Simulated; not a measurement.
# PtSnHf, PBEsol: a self-consistent calculation at fixed positions

Program: an electronic-structure code (development build), plane waves with its own PAW datasets. The cell is strained, with displaced atoms. It was generated, and needn't be a real material.

## Input

Lengths are in Å, energies in eV and positions fractional. Keys for the starting density, mixing and convergence are left out.

```yaml
crystal:
  lattice:
    - [-0.009099, 3.159856, 3.214747]
    - [3.216886, -0.036553, 3.242201]
    - [3.176077, 3.146501, 0.004256]
  atoms:
    - { symbol: Pt, position: [0.50347, 0.49241, 0.447375] }
    - { symbol: Sn, position: [0.002561, 0.011359, 0.989092] }
    - { symbol: Hf, position: [0.199477, 0.275203, 0.192918] }
kpoints:
  mp_grid: { grid: [5, 5, 5], shift: [0.5, 0.0, 0.0] }
magnetization:
  spin_polarized: false
scf:
  occupations: { method: fermi_dirac }
  lower_state_search: "off"
hamiltonian:
  pseudopotentials: { kind: paw }
  xc: pbesol
basis:
  ecutwfc: 420
```

## Result

- Free energy: -33931.6367 eV per cell, -11310.5456 eV per atom (its zero depends on the PAW datasets)
- Energy extrapolated to zero smearing: -33931.6102 eV per cell
- Valence electrons: 58
- k-points at the start of the run: 63
- Spin: not polarised

Electrons near each atom are the smooth valence density's integral over a sphere (radii in Å: Pt 1.40, Sn 1.40, Hf 1.40). The spheres may overlap, only waves up to 11 Å⁻¹ are summed, and the values aren't ionic charges.

| Atom | Electrons |
|---|---|
| Pt 1 | 17.02 |
| Sn 2 | 12.54 |
| Hf 3 | 24.28 |

Long-wave Fourier components of the smooth valence density, as the integral over the cell of the density times exp(-iG·r), in electrons:

| h k l | d, Å | Re | Im |
|---|---|---|---|
| 0 1 0 | 3.735 | -6.37 | -20.7 |
| 1 0 0 | 3.693 | 2.89 | -18.4 |
| 1 1 1 | 3.678 | -12.1 | 12.3 |
| 0 0 1 | 3.672 | 4.30 | -21.7 |
| 1 1 0 | 3.226 | 2.20 | -3.38 |
| 0 1 1 | 3.201 | 1.50 | 0.62 |
| 1 0 1 | 3.171 | 5.34 | -7.44 |
| 1 2 1 | 2.283 | 26.3 | 7.42 |
| 1 -1 0 | 2.271 | 26.3 | 6.16 |
| 0 1 -1 | 2.270 | 25.6 | -9.91 |
| 1 0 -1 | 2.261 | 27.2 | -3.77 |
| 2 1 1 | 2.253 | 22.5 | 12.5 |
| 1 1 2 | 2.235 | 20.6 | 15.6 |
| 1 2 0 | 1.953 | -1.14 | 10.5 |

This state isn't known to be the ground state.
